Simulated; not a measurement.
# As2Li6, PBE: a self-consistent calculation at fixed positions

Program: an electronic-structure code (development build), plane waves with its own PAW datasets. The cell is a known structure type with other elements put in, then strained and with its atoms displaced. It was generated, and needn't be a real material.

## Input

Lengths are in Å, energies in eV and positions fractional. Keys for the starting density, mixing and convergence are left out.

```yaml
crystal:
  lattice:
    - [2.181577, 3.611695, 0.059667]
    - [-2.153064, 3.595234, 0.06991]
    - [-0.018234, 0.133183, 8.044368]
  atoms:
    - { symbol: As, position: [0.315492, 0.347687, 0.248563] }
    - { symbol: As, position: [0.657021, 0.685163, 0.746787] }
    - { symbol: Li, position: [0.966977, 0.01056, 0.251935] }
    - { symbol: Li, position: [0.001808, 0.979602, 0.748727] }
    - { symbol: Li, position: [0.33712, 0.365808, 0.610357] }
    - { symbol: Li, position: [0.659441, 0.637131, 0.101693] }
    - { symbol: Li, position: [0.351994, 0.335659, 0.883205] }
    - { symbol: Li, position: [0.639523, 0.677412, 0.398494] }
kpoints:
  mp_grid: { grid: [5, 5, 3], shift: [0.0, 0.5, 0.0] }
magnetization:
  spin_polarized: false
scf:
  occupations: { method: fermi_dirac }
  lower_state_search: "off"
hamiltonian:
  pseudopotentials: { kind: paw }
  xc: pbe
basis:
  ecutwfc: 420
```

## Result

- Free energy: -10945.6244 eV per cell, -1368.2030 eV per atom (its zero depends on the PAW datasets)
- Energy extrapolated to zero smearing: -10945.6241 eV per cell
- Valence electrons: 48
- k-points at the start of the run: 38
- Spin: not polarised

Electrons near each atom are the smooth valence density's integral over a sphere (radii in Å: As 1.40, Li 1.40). The spheres may overlap, only waves up to 11 Å⁻¹ are summed, and the values aren't ionic charges.

| Atom | Electrons |
|---|---|
| As 1 | 14.18 |
| As 2 | 14.22 |
| Li 3 | 3.03 |
| Li 4 | 3.07 |
| Li 5 | 2.80 |
| Li 6 | 2.75 |
| Li 7 | 2.80 |
| Li 8 | 2.74 |

Long-wave Fourier components of the smooth valence density, as its integral over the cell times exp(-iG·r), in electrons:

| h k l | d, Å | Re | Im |
|---|---|---|---|
| 0 0 1 | 8.041 | -0.29 | 0.29 |
| 0 0 2 | 4.020 | -26.5 | -0.66 |
| 1 0 0 | 3.727 | -11.7 | -0.64 |
| 0 1 0 | 3.701 | -11.8 | 1.41 |
| 1 1 0 | 3.602 | -10.8 | 0.76 |
| 1 0 1 | 3.399 | -14.6 | -1.73 |
| 0 1 1 | 3.390 | -15.4 | 1.10 |
| 1 0 -1 | 3.364 | 14.7 | 1.63 |
| 0 1 -1 | 3.334 | 15.1 | -2.32 |
| 1 1 1 | 3.330 | 13.8 | -0.27 |
| 1 1 -1 | 3.245 | -13.4 | 0.46 |
| 0 1 2 | 2.753 | 5.01 | 0.27 |
| 1 0 2 | 2.752 | 4.83 | 0.80 |
| 1 1 2 | 2.730 | 5.77 | -1.18 |

This state isn't known to be the ground state.
